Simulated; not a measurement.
# F6VHf, r2SCAN with spin-orbit coupling: a self-consistent calculation at fixed positions

Program: an electronic-structure code (development build), plane waves with its own PAW datasets. The cell is strained, with displaced atoms. It was generated, and needn't be a real material.

## Input

Lengths are in Å, energies in eV and positions fractional. Keys for the starting density, mixing and convergence are left out.

```yaml
crystal:
  lattice:
    - [0.069675, 3.989684, 4.115878]
    - [4.120884, 0.091465, 4.094087]
    - [4.059885, 3.906895, 0.152465]
  atoms:
    - { symbol: F, position: [0.238985, 0.246246, 0.771359] }
    - { symbol: F, position: [0.771948, 0.694556, 0.273985] }
    - { symbol: F, position: [0.794876, 0.206969, 0.236975] }
    - { symbol: F, position: [0.238956, 0.776181, 0.75024] }
    - { symbol: F, position: [0.244468, 0.719498, 0.28339] }
    - { symbol: F, position: [0.755411, 0.238843, 0.760962] }
    - { symbol: V, position: [0.493532, 0.521514, 0.491221], spin: 2, spin_axis: [0.72029, 0.69315, 0.02705] }
    - { symbol: Hf, position: [0.015507, 0.03122, 0.969636] }
kpoints:
  mp_grid: { grid: [4, 4, 4], shift: [0.5, 0.5, 0.5] }
magnetization:
  noncollinear: true
  spin_orbit: true
scf:
  occupations: { method: fermi_dirac }
hamiltonian:
  pseudopotentials: { kind: paw_fr }
  xc: r2scan
basis:
  ecutwfc: 500
```

## Result

- Free energy: -23491.7997 eV per cell, -2936.4750 eV per atom (its zero depends on the PAW datasets)
- Energy extrapolated to zero smearing: -23491.7996 eV per cell
- Valence electrons: 81
- k-points at the start of the run: 64
- Spin: spinor wavefunctions
- Total spin moment of the cell: about (2.2, 2.1, 0.1) μB

Electrons near each atom are the smooth valence density's integral over a sphere (radii in Å: F 0.96, V 1.40, Hf 1.40). The spheres may overlap, only waves up to 11 Å⁻¹ are summed, and the values aren't ionic charges. The spin moments are the program's own, under a smooth weight round each atom that overlaps its neighbours', so an atom can show some of a neighbour's spin and they needn't add up to the total.

| Atom | Electrons | Spin moment (x, y, z), μB |
|---|---|---|
| F 1 | 6.91 | 0.07, 0.06, 0.00 |
| F 2 | 6.79 | 0.16, 0.16, 0.01 |
| F 3 | 6.87 | 0.03, 0.03, 0.00 |
| F 4 | 6.82 | 0.07, 0.07, 0.00 |
| F 5 | 6.84 | 0.19, 0.18, 0.01 |
| F 6 | 6.86 | 0.08, 0.07, 0.00 |
| V 7 | 12.83 | 1.73, 1.67, 0.07 |
| Hf 8 | 25.35 | 0.02, 0.02, 0.00 |

Long-wave Fourier components of the smooth valence density, as its integral over the cell times exp(-iG·r), in electrons:

| h k l | d, Å | Re | Im |
|---|---|---|---|
| 1 1 1 | 4.732 | 11.4 | -1.70 |
| 1 0 0 | 4.627 | 14.7 | -2.72 |
| 0 1 0 | 4.587 | 10.4 | -2.88 |
| 0 0 1 | 4.497 | 9.83 | 3.44 |
| 0 1 1 | 4.054 | 42.6 | -1.58 |
| 1 1 0 | 4.024 | 41.3 | -7.65 |
| 1 0 1 | 3.900 | 41.3 | 1.51 |
| 1 2 1 | 2.903 | 14.3 | -7.65 |
| 2 1 1 | 2.864 | 13.8 | -4.28 |
| 1 1 2 | 2.812 | 14.0 | 1.47 |
| 1 0 -1 | 2.811 | 13.7 | -3.02 |
| 1 -1 0 | 2.809 | 14.2 | 3.79 |
| 0 1 -1 | 2.741 | 13.4 | -13.7 |
| 2 2 1 | 2.474 | 10.2 | -4.68 |

This state isn't known to be the ground state.
